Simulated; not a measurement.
# Yb2Cu2Si2, PBE: a self-consistent calculation at fixed positions

Program: an electronic-structure code (development build), plane waves with its own PAW datasets. The cell is strained, with displaced atoms. It was generated, and needn't be a real material.

## Input

Lengths are in Å, energies in eV and positions fractional. Keys for the starting density, mixing and convergence are left out.

```yaml
crystal:
  lattice:
    - [2.036833, 3.564059, 0.00941]
    - [-2.052843, 3.573302, 0.007177]
    - [0.003867, 0.016579, 7.124032]
  atoms:
    - { symbol: Yb, position: [0.032465, 0.969471, 0.945633] }
    - { symbol: Yb, position: [0.058607, 0.949236, 0.497828] }
    - { symbol: Cu, position: [0.205914, 0.384415, 0.286313] }
    - { symbol: Cu, position: [0.758103, 0.673292, 0.722386] }
    - { symbol: Si, position: [0.44676, 0.289592, 0.769928] }
    - { symbol: Si, position: [0.651782, 0.687667, 0.285948] }
kpoints:
  mp_grid: { grid: [5, 5, 3], shift: [0.5, 0.0, 0.5] }
magnetization:
  spin_polarized: false
scf:
  occupations: { method: fermi_dirac }
hamiltonian:
  pseudopotentials: { kind: paw }
  xc: pbe
basis:
  ecutwfc: 420
```

## Result

- Free energy: -42111.9456 eV per cell, -7018.6576 eV per atom (its zero depends on the PAW datasets)
- Energy extrapolated to zero smearing: -42111.8011 eV per cell
- Valence electrons: 94
- k-points at the start of the run: 38
- Spin: not polarised

Electrons near each atom are the smooth valence density's integral over a sphere (radii in Å: Yb 1.40, Cu 1.40, Si 1.40). The spheres may overlap, only waves up to 11 Å⁻¹ are summed, and the values aren't ionic charges.

| Atom | Electrons |
|---|---|
| Yb 1 | 22.27 |
| Yb 2 | 22.38 |
| Cu 3 | 18.99 |
| Cu 4 | 18.97 |
| Si 5 | 3.79 |
| Si 6 | 3.88 |

Long-wave Fourier components of the smooth valence density, as its integral over the cell times exp(-iG·r), in electrons:

| h k l | d, Å | Re | Im |
|---|---|---|---|
| 0 0 1 | 7.124 | -8.80 | 7.36 |
| 1 1 0 | 3.569 | 7.63 | 1.08 |
| 0 0 2 | 3.562 | 0.14 | 14.7 |
| 0 1 0 | 3.555 | 14.8 | 12.5 |
| 1 0 0 | 3.542 | 36.9 | -8.72 |
| 1 1 1 | 3.197 | 16.0 | 5.34 |
| 1 1 -1 | 3.185 | -7.19 | -4.60 |
| 0 1 1 | 3.183 | -17.9 | 6.84 |
| 0 1 -1 | 3.179 | 24.6 | -12.4 |
| 1 0 1 | 3.175 | -27.5 | 4.85 |
| 1 0 -1 | 3.167 | 24.9 | 1.67 |
| 1 1 2 | 2.527 | 42.9 | 6.45 |
| 0 1 2 | 2.518 | 45.8 | 10.6 |
| 1 0 2 | 2.515 | 33.4 | 1.63 |

This state isn't known to be the ground state.
